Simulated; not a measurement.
# O4S4Pr4Cu4, r2SCAN: a self-consistent calculation at fixed positions

Program: an electronic-structure code (development build), plane waves with its own PAW datasets. The cell is a slab in vacuum. It was generated, and needn't be a real material.

## Input

Lengths are in Å, energies in eV and positions fractional. Keys for the starting density, mixing and convergence are left out.

```yaml
crystal:
  lattice:
    - [3.997465, 0.0, 0.0]
    - [0.29241, 8.354932, 0.0]
    - [0.0, 0.0, 17.429304]
  atoms:
    - { symbol: O, position: [0.252495, 0.988373, 0.060353] }
    - { symbol: O, position: [0.242564, 0.970786, 0.284856] }
    - { symbol: O, position: [0.733566, 0.984595, 0.167349] }
    - { symbol: O, position: [0.767123, 0.982812, 0.39925] }
    - { symbol: S, position: [0.245686, 0.661553, 0.170815] }
    - { symbol: S, position: [0.244596, 0.664421, 0.392617] }
    - { symbol: S, position: [0.757948, 0.326148, 0.060932] }
    - { symbol: S, position: [0.754098, 0.319721, 0.280041] }
    - { symbol: Pr, position: [0.270463, 0.123636, 0.170426] }
    - { symbol: Pr, position: [0.267366, 0.129344, 0.390976] }
    - { symbol: Pr, position: [0.753271, 0.85672, 0.058572] }
    - { symbol: Pr, position: [0.762629, 0.847139, 0.27671] }
    - { symbol: Cu, position: [0.26369, 0.498583, 0.057975] }
    - { symbol: Cu, position: [0.24737, 0.496613, 0.287562] }
    - { symbol: Cu, position: [0.756859, 0.478038, 0.16429] }
    - { symbol: Cu, position: [0.754489, 0.478203, 0.394506] }
kpoints:
  mp_grid: { grid: [5, 2, 1], shift: [0.5, 0.5, 0.0] }
magnetization:
  spin_polarized: false
scf:
  occupations: { method: fermi_dirac }
  lower_state_search: standard
hamiltonian:
  pseudopotentials: { kind: paw }
  xc: r2scan
basis:
  ecutwfc: 500
```

## Result

- Free energy: -60230.4855 eV per cell, -3764.4053 eV per atom (its zero depends on the PAW datasets)
- Energy extrapolated to zero smearing: -60229.8372 eV per cell
- Valence electrons: 176
- k-points at the start of the run: 5
- Spin: not polarised

Electrons near each atom are the smooth valence density's integral over a sphere (radii in Å: O 0.95, S 1.32, Pr 1.40, Cu 1.40). The spheres may overlap, only waves up to 11 Å⁻¹ are summed, and the values aren't ionic charges.

| Atom | Electrons |
|---|---|
| O 1 | 5.71 |
| O 2 | 5.78 |
| O 3 | 5.83 |
| O 4 | 5.63 |
| S 5 | 5.42 |
| S 6 | 5.27 |
| S 7 | 5.36 |
| S 8 | 5.42 |
| Pr 9 | 10.54 |
| Pr 10 | 10.41 |
| Pr 11 | 10.52 |
| Pr 12 | 10.49 |
| Cu 13 | 18.37 |
| Cu 14 | 18.56 |
| Cu 15 | 18.65 |
| Cu 16 | 18.30 |

Long-wave Fourier components of the smooth valence density, as the integral over the cell of the density times exp(-iG·r), in electrons:

| h k l | d, Å | Re | Im |
|---|---|---|---|
| 0 0 1 | 17.429 | 18.9 | -122 |
| 0 0 2 | 8.715 | -18.2 | -6.58 |
| 0 1 0 | 8.355 | -30.6 | -1.30 |
| 0 1 1 | 7.534 | -4.68 | 25.4 |
| 0 1 -1 | 7.534 | -1.77 | -16.9 |
| 0 1 2 | 6.031 | 4.02 | 0.19 |
| 0 1 -2 | 6.031 | 0.29 | 0.08 |
| 0 0 3 | 5.810 | 17.1 | -37.9 |
| 0 1 3 | 4.770 | -10.2 | 14.3 |
| 0 1 -3 | 4.770 | -1.66 | -3.84 |
| 0 0 4 | 4.357 | -21.6 | -14.2 |
| 0 2 0 | 4.178 | 71.4 | 13.3 |
| 0 2 1 | 4.062 | 15.5 | -39.1 |
| 0 2 -1 | 4.062 | -0.67 | 59.7 |

This state isn't known to be the ground state. Spin polarisation was switched off, and a magnetic state may lie much lower.
